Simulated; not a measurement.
# Y4Si2S8, PBEsol: a self-consistent calculation at fixed positions

Program: an electronic-structure code (development build), plane waves with its own PAW datasets. The cell is a known structure type with other elements put in, at an estimated volume. It was generated, and needn't be a real material.

## Input

Lengths are in Å, energies in eV and positions fractional. Keys for the starting density, mixing and convergence are left out.

```yaml
crystal:
  lattice:
    - [6.354022, 0.0, 0.0]
    - [0.0, 6.419277, 0.0]
    - [-2.507862, 0.0, 7.587515]
  atoms:
    - { symbol: "Y", position: [0.71526, 0.25, 0.04825] }
    - { symbol: "Y", position: [0.28474, 0.75, 0.95175] }
    - { symbol: "Y", position: [0.77759, 0.25, 0.57195] }
    - { symbol: "Y", position: [0.22241, 0.75, 0.42805] }
    - { symbol: Si, position: [0.2807, 0.25, 0.204] }
    - { symbol: Si, position: [0.7193, 0.75, 0.796] }
    - { symbol: S, position: [0.114, 0.25, 0.9362] }
    - { symbol: S, position: [0.886, 0.75, 0.0638] }
    - { symbol: S, position: [0.0833, 0.25, 0.3663] }
    - { symbol: S, position: [0.9167, 0.75, 0.6337] }
    - { symbol: S, position: [0.4948, 0.999, 0.26449] }
    - { symbol: S, position: [0.5052, 0.499, 0.73551] }
    - { symbol: S, position: [0.5052, 0.001, 0.73551] }
    - { symbol: S, position: [0.4948, 0.501, 0.26449] }
kpoints:
  mp_grid: { grid: [3, 3, 3], shift: [0.5, 0.5, 0.0] }
magnetization:
  spin_polarized: false
scf:
  occupations: { method: fermi_dirac }
  lower_state_search: "off"
hamiltonian:
  pseudopotentials: { kind: paw }
  xc: pbesol
basis:
  ecutwfc: 420
```

## Result

- Free energy: -23519.1362 eV per cell, -1679.9383 eV per atom (its zero depends on the PAW datasets)
- Energy extrapolated to zero smearing: -23518.9632 eV per cell
- Valence electrons: 100
- k-points at the start of the run: 10
- Spin: not polarised

Electrons near each atom are the smooth valence density's integral over a sphere (radii in Å: Y 1.40, Si 1.40, S 1.32). The spheres may overlap, only waves up to 11 Å⁻¹ are summed, and the values aren't ionic charges.

| Atom | Electrons |
|---|---|
| Y 1 | 8.78 |
| Y 2 | 8.78 |
| Y 3 | 8.75 |
| Y 4 | 8.75 |
| Si 5 | 4.54 |
| Si 6 | 4.54 |
| S 7 | 5.44 |
| S 8 | 5.44 |
| S 9 | 5.47 |
| S 10 | 5.47 |
| S 11 | 5.50 |
| S 12 | 5.50 |
| S 13 | 5.50 |
| S 14 | 5.50 |

Long-wave Fourier components of the smooth valence density, as its integral over the cell times exp(-iG·r), in electrons:

| h k l | d, Å | Re | Im |
|---|---|---|---|
| 0 0 1 | 7.588 | 3.67 | 0.00 |
| 1 0 0 | 6.033 | -5.64 | 0.00 |
| 1 0 -1 | 5.668 | 5.69 | 0.00 |
| 0 1 1 | 4.901 | -5.52 | 0.00 |
| 0 1 -1 | 4.901 | 5.52 | 0.00 |
| 1 1 0 | 4.396 | 15.1 | 0.00 |
| 1 -1 0 | 4.396 | -15.1 | 0.00 |
| 1 1 -1 | 4.249 | -2.42 | 0.00 |
| 1 -1 -1 | 4.249 | 2.42 | 0.00 |
| 1 0 1 | 4.133 | -9.81 | 0.00 |
| 0 0 2 | 3.794 | 5.94 | 0.00 |
| 1 0 -2 | 3.792 | -5.65 | 0.00 |
| 1 1 1 | 3.475 | -2.15 | 0.00 |
| 1 -1 1 | 3.475 | 2.15 | 0.00 |

This state isn't known to be the ground state.
